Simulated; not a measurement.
# Sb2Cd2Br2Se4, RPBE: a self-consistent calculation at fixed positions

Program: an electronic-structure code (development build), plane waves with its own PAW datasets. The cell is a known structure type with other elements put in, then strained and with its atoms displaced. It was generated, and needn't be a real material.

## Input

Lengths are in Å, energies in eV and positions fractional. Keys for the starting density, mixing and convergence are left out.

```yaml
crystal:
  lattice:
    - [0.004151, 4.048284, -0.004415]
    - [6.677545, -2.017311, -0.011998]
    - [0.214455, 0.011047, -9.948295]
  atoms:
    - { symbol: Sb, position: [0.273701, 0.591021, 0.327167] }
    - { symbol: Sb, position: [0.691511, 0.403302, 0.69478] }
    - { symbol: Cd, position: [0.019888, 0.981277, 0.996984] }
    - { symbol: Cd, position: [0.025997, 0.004884, 0.510512] }
    - { symbol: Br, position: [0.355223, 0.709301, 0.904531] }
    - { symbol: Br, position: [0.663482, 0.277226, 0.079718] }
    - { symbol: Se, position: [0.335738, 0.686669, 0.554576] }
    - { symbol: Se, position: [0.628809, 0.310659, 0.445285] }
    - { symbol: Se, position: [0.887492, 0.82495, 0.25326] }
    - { symbol: Se, position: [0.096232, 0.175652, 0.739837] }
kpoints:
  mp_grid: { grid: [5, 3, 2], shift: [0.0, 0.5, 0.5] }
magnetization:
  spin_polarized: false
scf:
  occupations: { method: fermi_dirac }
  lower_state_search: "off"
hamiltonian:
  pseudopotentials: { kind: paw }
  xc: rpbe
basis:
  ecutwfc: 420
```

## Result

- Free energy: -56994.6022 eV per cell, -5699.4602 eV per atom (its zero depends on the PAW datasets)
- Energy extrapolated to zero smearing: -56994.5996 eV per cell
- Valence electrons: 148
- k-points at the start of the run: 15
- Spin: not polarised

Electrons near each atom are the smooth valence density's integral over a sphere (radii in Å: Sb 1.40, Cd 1.40, Br 1.40, Se 1.40). The spheres may overlap, only waves up to 11 Å⁻¹ are summed, and the values aren't ionic charges.

| Atom | Electrons |
|---|---|
| Sb 1 | 13.14 |
| Sb 2 | 13.06 |
| Cd 3 | 18.50 |
| Cd 4 | 18.63 |
| Br 5 | 6.04 |
| Br 6 | 6.03 |
| Se 7 | 15.18 |
| Se 8 | 15.07 |
| Se 9 | 15.08 |
| Se 10 | 15.20 |

Long-wave Fourier components of the smooth valence density, as its integral over the cell times exp(-iG·r), in electrons:

| h k l | d, Å | Re | Im |
|---|---|---|---|
| 0 0 1 | 9.948 | -30.4 | 2.86 |
| 0 1 0 | 6.678 | 14.0 | 0.96 |
| 0 1 1 | 5.606 | 39.0 | 2.78 |
| 0 1 -1 | 5.485 | -7.43 | 1.44 |
| 0 0 2 | 4.974 | 16.5 | -0.11 |
| 0 1 2 | 4.035 | 19.9 | -2.21 |
| 0 1 -2 | 3.945 | 26.3 | 5.83 |
| 1 0 0 | 3.876 | 25.3 | -5.43 |
| 1 -1 0 | 3.872 | 27.7 | -5.88 |
| 1 0 1 | 3.623 | 18.2 | 4.49 |
| 1 -1 -1 | 3.614 | 11.3 | -2.79 |
| 1 -1 1 | 3.603 | 5.77 | 0.08 |
| 1 0 -1 | 3.601 | 4.20 | 3.95 |
| 0 2 0 | 3.339 | -0.97 | 1.94 |

This state isn't known to be the ground state.
